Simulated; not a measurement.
# Sn2Sb2O4Br2, r2SCAN: a self-consistent calculation at fixed positions

Program: an electronic-structure code (development build), plane waves with its own PAW datasets. The cell is a known structure type with other elements put in, then strained and with its atoms displaced. It was generated, and needn't be a real material.

## Input

Lengths are in Å, energies in eV and positions fractional. Keys for the starting density, mixing and convergence are left out.

```yaml
crystal:
  lattice:
    - [5.718984, -0.02743, 0.036894]
    - [2.889465, -6.342875, -0.032581]
    - [-0.035874, -0.045406, -5.586288]
  atoms:
    - { symbol: Sn, position: [0.36097, 0.242774, 0.746855] }
    - { symbol: Sn, position: [0.595271, 0.747636, 0.24409] }
    - { symbol: Sb, position: [0.088628, 0.830067, 0.755546] }
    - { symbol: Sb, position: [0.9393, 0.146912, 0.247969] }
    - { symbol: O, position: [0.224967, 2.9e-05, 0.003002] }
    - { symbol: O, position: [0.752887, 0.019505, 0.491846] }
    - { symbol: O, position: [0.797171, 0.991735, 0.997701] }
    - { symbol: O, position: [0.206786, 0.011085, 0.482381] }
    - { symbol: Br, position: [0.760926, 0.496256, 0.742055] }
    - { symbol: Br, position: [0.240637, 0.500647, 0.245352] }
kpoints:
  mp_grid: { grid: [4, 3, 3], shift: [0.0, 0.0, 0.0] }
magnetization:
  spin_polarized: false
scf:
  occupations: { method: methfessel_paxton, width: 0.0387 }
  lower_state_search: "off"
hamiltonian:
  pseudopotentials: { kind: paw }
  xc: r2scan
basis:
  ecutwfc: 500
```

## Result

- Free energy: -32936.1673 eV per cell, -3293.6167 eV per atom (its zero depends on the PAW datasets)
- Energy extrapolated to zero smearing: -32936.1673 eV per cell
- Valence electrons: 96
- k-points at the start of the run: 19
- Spin: not polarised

Electrons near each atom are the smooth valence density's integral over a sphere (radii in Å: Sn 1.40, Sb 1.40, O 0.95, Br 1.40). The spheres may overlap, only waves up to 11 Å⁻¹ are summed, and the values aren't ionic charges.

| Atom | Electrons |
|---|---|
| Sn 1 | 11.83 |
| Sn 2 | 11.84 |
| Sb 3 | 12.93 |
| Sb 4 | 13.38 |
| O 5 | 5.70 |
| O 6 | 5.61 |
| O 7 | 5.67 |
| O 8 | 5.74 |
| Br 9 | 6.09 |
| Br 10 | 6.09 |

Long-wave Fourier components of the smooth valence density, as its integral over the cell times exp(-iG·r), in electrons:

| h k l | d, Å | Re | Im |
|---|---|---|---|
| 0 1 0 | 6.328 | 25.3 | 0.04 |
| 0 0 1 | 5.585 | 0.70 | -1.01 |
| 1 1 0 | 5.230 | 9.31 | -2.84 |
| 1 0 0 | 5.192 | 9.67 | -3.93 |
| 0 1 1 | 4.222 | 2.34 | 0.48 |
| 0 1 -1 | 4.154 | -1.50 | 3.61 |
| 1 0 -1 | 3.838 | -12.5 | -1.28 |
| 1 1 -1 | 3.828 | 17.3 | 2.12 |
| 1 1 1 | 3.808 | -15.9 | -2.45 |
| 1 0 1 | 3.768 | 14.6 | 0.31 |
| 1 2 0 | 3.411 | 17.1 | 2.40 |
| 1 -1 0 | 3.379 | 16.3 | 1.06 |
| 0 2 0 | 3.164 | 0.42 | -3.27 |
| 1 -1 -1 | 2.918 | -32.3 | 1.56 |

This state isn't known to be the ground state.
